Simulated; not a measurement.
# WC3N3, a composed functional: a self-consistent calculation at fixed positions

Program: an electronic-structure code (development build), plane waves with its own PAW datasets. The system is an isolated atom, molecule or cluster in a periodic box.

## Input

Lengths are in Å, energies in eV and positions fractional. Keys for the starting density, mixing and convergence are left out.

```yaml
crystal:
  lattice:
    - [17.82116, 0.0, 0.0]
    - [0.0, 17.82116, 0.0]
    - [0.0, 0.0, 17.82116]
  atoms:
    - { symbol: W, position: [0.5, 0.5, 0.5], spin: 1 }
    - { symbol: C, position: [0.620300368, 0.5, 0.5] }
    - { symbol: "N", position: [0.685391529, 0.5, 0.5] }
    - { symbol: C, position: [0.439849816, 0.604183175, 0.5] }
    - { symbol: "N", position: [0.407304235, 0.660553774, 0.5] }
    - { symbol: C, position: [0.439849816, 0.395816825, 0.5] }
    - { symbol: "N", position: [0.407304235, 0.339446226, 0.5] }
kpoints:
  mp_grid: { grid: [1, 1, 1], shift: [0.0, 0.0, 0.0] }
magnetization:
  spin_polarized: true
scf:
  occupations: { method: gaussian, width: 0.0986 }
hamiltonian:
  pseudopotentials: { kind: paw }
  xc: { exchange: { slater: 0.48, rpbe: 0.52 }, correlation: pbe }
basis:
  ecutwfc: 420
```

## Result

- Free energy: -12083.4689 eV per cell, -1726.2098 eV per atom (its zero depends on the PAW datasets)
- Energy extrapolated to zero smearing: -12083.4689 eV per cell
- Valence electrons: 41
- k-points at the start of the run: 1
- Spin: collinear
- Total spin moment of the cell: about 3.0 μB

Electrons near each atom are the smooth valence density's integral over a sphere (radii in Å: W 1.40, C 1.06, N 1.02). The spheres may overlap, only waves up to 11 Å⁻¹ are summed, and the values aren't ionic charges. The spin moments are the program's own, from other spheres that don't overlap.

| Atom | Electrons | Spin moment, μB |
|---|---|---|
| W 1 | 12.18 | 1.35 |
| C 2 | 4.65 | -0.02 |
| N 3 | 5.17 | 0.03 |
| C 4 | 4.65 | -0.02 |
| N 5 | 5.17 | 0.03 |
| C 6 | 4.65 | -0.02 |
| N 7 | 5.17 | 0.03 |

Long-wave Fourier components of the smooth valence density, as its integral over the cell times exp(-iG·r), in electrons:

| h k l | d, Å | Re | Im |
|---|---|---|---|
| 0 0 1 | 17.821 | -40.3 | 0.00 |
| 0 1 0 | 17.821 | -33.9 | 0.00 |
| 1 0 0 | 17.821 | -33.9 | -1.15 |
| 0 1 1 | 12.601 | 33.3 | 0.00 |
| 0 1 -1 | 12.601 | 33.3 | 0.00 |
| 1 0 1 | 12.601 | 33.3 | 1.13 |
| 1 0 -1 | 12.601 | 33.3 | 1.13 |
| 1 1 0 | 12.601 | 27.9 | -2.09 |
| 1 -1 0 | 12.601 | 27.9 | -2.09 |
| 1 1 1 | 10.289 | -27.4 | 2.06 |
| 1 1 -1 | 10.289 | -27.4 | 2.06 |
| 1 -1 1 | 10.289 | -27.4 | 2.06 |
| 1 -1 -1 | 10.289 | -27.4 | 2.06 |
| 0 0 2 | 8.911 | 38.3 | 0.00 |

This state isn't known to be the ground state.
